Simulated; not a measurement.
# Co12Tb6, PBE: a self-consistent calculation at fixed positions

Program: an electronic-structure code (development build), plane waves with its own PAW datasets. The cell is a slab in vacuum. It was generated, and needn't be a real material.

## Input

Lengths are in Å, energies in eV and positions fractional. Keys for the starting density, mixing and convergence are left out.

```yaml
crystal:
  lattice:
    - [4.968051, 0.0, 0.0]
    - [-0.207654, 5.202098, 0.0]
    - [0.0, 0.0, 18.33342]
  atoms:
    - { symbol: Co, position: [0.788523, 0.668669, 0.076586] }
    - { symbol: Co, position: [0.261625, 0.166522, 0.272598] }
    - { symbol: Co, position: [0.740001, 0.63445, 0.479203] }
    - { symbol: Co, position: [0.53234, 0.921444, 0.180913] }
    - { symbol: Co, position: [7.9e-05, 0.390839, 0.3778] }
    - { symbol: Co, position: [0.476813, 0.877573, 0.5698] }
    - { symbol: Co, position: [0.545391, 0.42875, 0.175655] }
    - { symbol: Co, position: [0.014581, 0.907188, 0.377174] }
    - { symbol: Co, position: [0.478504, 0.36407, 0.579366] }
    - { symbol: Co, position: [0.289475, 0.671662, 0.071797] }
    - { symbol: Co, position: [0.771253, 0.175605, 0.272314] }
    - { symbol: Co, position: [0.230852, 0.657263, 0.475646] }
    - { symbol: Tb, position: [0.032556, 0.187652, 0.127378] }
    - { symbol: Tb, position: [0.503264, 0.643147, 0.329074] }
    - { symbol: Tb, position: [0.008675, 0.141875, 0.52544] }
    - { symbol: Tb, position: [0.547795, 0.198776, 0.027699] }
    - { symbol: Tb, position: [0.032985, 0.653074, 0.22314] }
    - { symbol: Tb, position: [0.50461, 0.144818, 0.421859] }
kpoints:
  mp_grid: { grid: [4, 4, 1], shift: [0.0, 0.5, 0.0] }
magnetization:
  spin_polarized: false
scf:
  occupations: { method: fermi_dirac }
  lower_state_search: "off"
hamiltonian:
  pseudopotentials: { kind: paw }
  xc: pbe
basis:
  ecutwfc: 420
```

## Result

- Free energy: -121141.4693 eV per cell, -6730.0816 eV per atom (its zero depends on the PAW datasets)
- Energy extrapolated to zero smearing: -121138.7711 eV per cell
- Valence electrons: 318
- k-points at the start of the run: 8
- Spin: not polarised

Electrons near each atom are the smooth valence density's integral over a sphere (radii in Å: Co 1.39, Tb 1.40). The spheres may overlap, only waves up to 11 Å⁻¹ are summed, and the values aren't ionic charges.

| Atom | Electrons |
|---|---|
| Co 1 | 16.54 |
| Co 2 | 16.72 |
| Co 3 | 16.61 |
| Co 4 | 16.66 |
| Co 5 | 16.72 |
| Co 6 | 16.43 |
| Co 7 | 16.77 |
| Co 8 | 16.67 |
| Co 9 | 16.32 |
| Co 10 | 16.46 |
| Co 11 | 16.76 |
| Co 12 | 16.69 |
| Tb 13 | 17.04 |
| Tb 14 | 17.03 |
| Tb 15 | 16.96 |
| Tb 16 | 16.91 |
| Tb 17 | 17.04 |
| Tb 18 | 17.05 |

Long-wave Fourier components of the smooth valence density, as its integral over the cell times exp(-iG·r), in electrons:

| h k l | d, Å | Re | Im |
|---|---|---|---|
| 0 0 1 | 18.333 | -56.9 | -149 |
| 0 0 2 | 9.167 | 36.0 | -33.0 |
| 0 0 3 | 6.111 | -30.7 | -13.4 |
| 0 1 0 | 5.202 | -5.60 | -6.02 |
| 0 1 1 | 5.005 | -9.01 | 3.32 |
| 0 1 -1 | 5.005 | -1.31 | -3.28 |
| 1 0 0 | 4.964 | -27.2 | -0.20 |
| 1 0 1 | 4.792 | -0.82 | 0.68 |
| 1 0 -1 | 4.792 | -7.88 | 18.6 |
| 0 0 4 | 4.583 | 4.83 | -33.9 |
| 0 1 2 | 4.524 | -3.82 | 18.9 |
| 0 1 -2 | 4.524 | -10.2 | 9.98 |
| 1 0 2 | 4.365 | -10.6 | 31.0 |
| 1 0 -2 | 4.365 | -13.7 | -32.8 |

This state isn't known to be the ground state.
